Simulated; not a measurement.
# Y2Ge2K2S7Se, a composed functional: a self-consistent calculation at fixed positions

Program: an electronic-structure code (development build), plane waves with its own PAW datasets. The cell is a crystal's, with a point defect. It was generated, and needn't be a real material.

## Input

Lengths are in Å, energies in eV and positions fractional. Keys for the starting density, mixing and convergence are left out.

```yaml
crystal:
  lattice:
    - [6.615068, 0.033543, -0.079062]
    - [0.034654, 6.811985, 0.053514]
    - [-2.849699, 0.052035, 8.470786]
  atoms:
    - { symbol: "Y", position: [0.191185, 0.49022, 0.541445] }
    - { symbol: "Y", position: [0.730824, 0.00023, 0.440833] }
    - { symbol: Ge, position: [0.77691, 0.467957, 0.679488] }
    - { symbol: Ge, position: [0.192523, 0.981959, 0.323521] }
    - { symbol: K, position: [0.220588, 0.510391, 0.050693] }
    - { symbol: K, position: [0.675858, 0.013089, 0.907619] }
    - { symbol: S, position: [0.598778, 0.51274, 0.843582] }
    - { symbol: S, position: [0.406785, 0.026259, 0.134031] }
    - { symbol: Se, position: [0.056489, 0.769979, 0.744603] }
    - { symbol: S, position: [0.917963, 0.276416, 0.263393] }
    - { symbol: S, position: [0.985093, 0.22856, 0.714383] }
    - { symbol: S, position: [0.021844, 0.717573, 0.27169] }
    - { symbol: S, position: [0.56724, 0.580658, 0.415776] }
    - { symbol: S, position: [0.431009, 0.091509, 0.564804] }
kpoints:
  mp_grid: { grid: [3, 3, 2], shift: [0.5, 0.5, 0.0] }
magnetization:
  spin_polarized: false
scf:
  occupations: { method: fermi_dirac, width: 0.0295 }
  lower_state_search: "off"
hamiltonian:
  pseudopotentials: { kind: paw }
  xc: { exchange: { slater: 0.53, rpbe: 0.47 }, correlation: pbe }
basis:
  ecutwfc: 420
```

## Result

- Free energy: -30598.2123 eV per cell, -2185.5866 eV per atom (its zero depends on the PAW datasets)
- Energy extrapolated to zero smearing: -30598.2123 eV per cell
- Valence electrons: 126
- k-points at the start of the run: 10
- Spin: not polarised

Electrons near each atom are the smooth valence density's integral over a sphere (radii in Å: Y 1.40, Ge 1.40, K 1.40, S 1.32, Se 1.40). The spheres may overlap, only waves up to 11 Å⁻¹ are summed, and the values aren't ionic charges.

| Atom | Electrons |
|---|---|
| Y 1 | 8.66 |
| Y 2 | 8.70 |
| Ge 3 | 13.28 |
| Ge 4 | 13.00 |
| K 5 | 7.82 |
| K 6 | 7.81 |
| S 7 | 5.27 |
| S 8 | 5.15 |
| Se 9 | 14.92 |
| S 10 | 5.13 |
| S 11 | 5.43 |
| S 12 | 5.38 |
| S 13 | 5.17 |
| S 14 | 5.29 |

Long-wave Fourier components of the smooth valence density, as its integral over the cell times exp(-iG·r), in electrons:

| h k l | d, Å | Re | Im |
|---|---|---|---|
| 0 0 1 | 8.435 | -21.2 | 10.5 |
| 0 1 0 | 6.811 | 0.55 | 6.96 |
| 1 0 0 | 6.244 | 17.0 | -2.20 |
| 1 0 -1 | 6.068 | 12.6 | -8.20 |
| 0 1 1 | 5.341 | -4.73 | -18.8 |
| 0 1 -1 | 5.259 | 4.01 | 21.1 |
| 1 1 0 | 4.637 | 4.30 | 6.00 |
| 1 -1 0 | 4.569 | -14.2 | -13.0 |
| 1 1 -1 | 4.537 | 6.62 | 4.79 |
| 1 -1 -1 | 4.524 | -11.0 | 10.6 |
| 1 0 1 | 4.375 | -22.3 | 4.57 |
| 0 0 2 | 4.218 | -16.5 | 2.98 |
| 1 0 -2 | 4.197 | -20.2 | 2.37 |
| 1 1 1 | 3.712 | -8.57 | 9.62 |

This state isn't known to be the ground state.
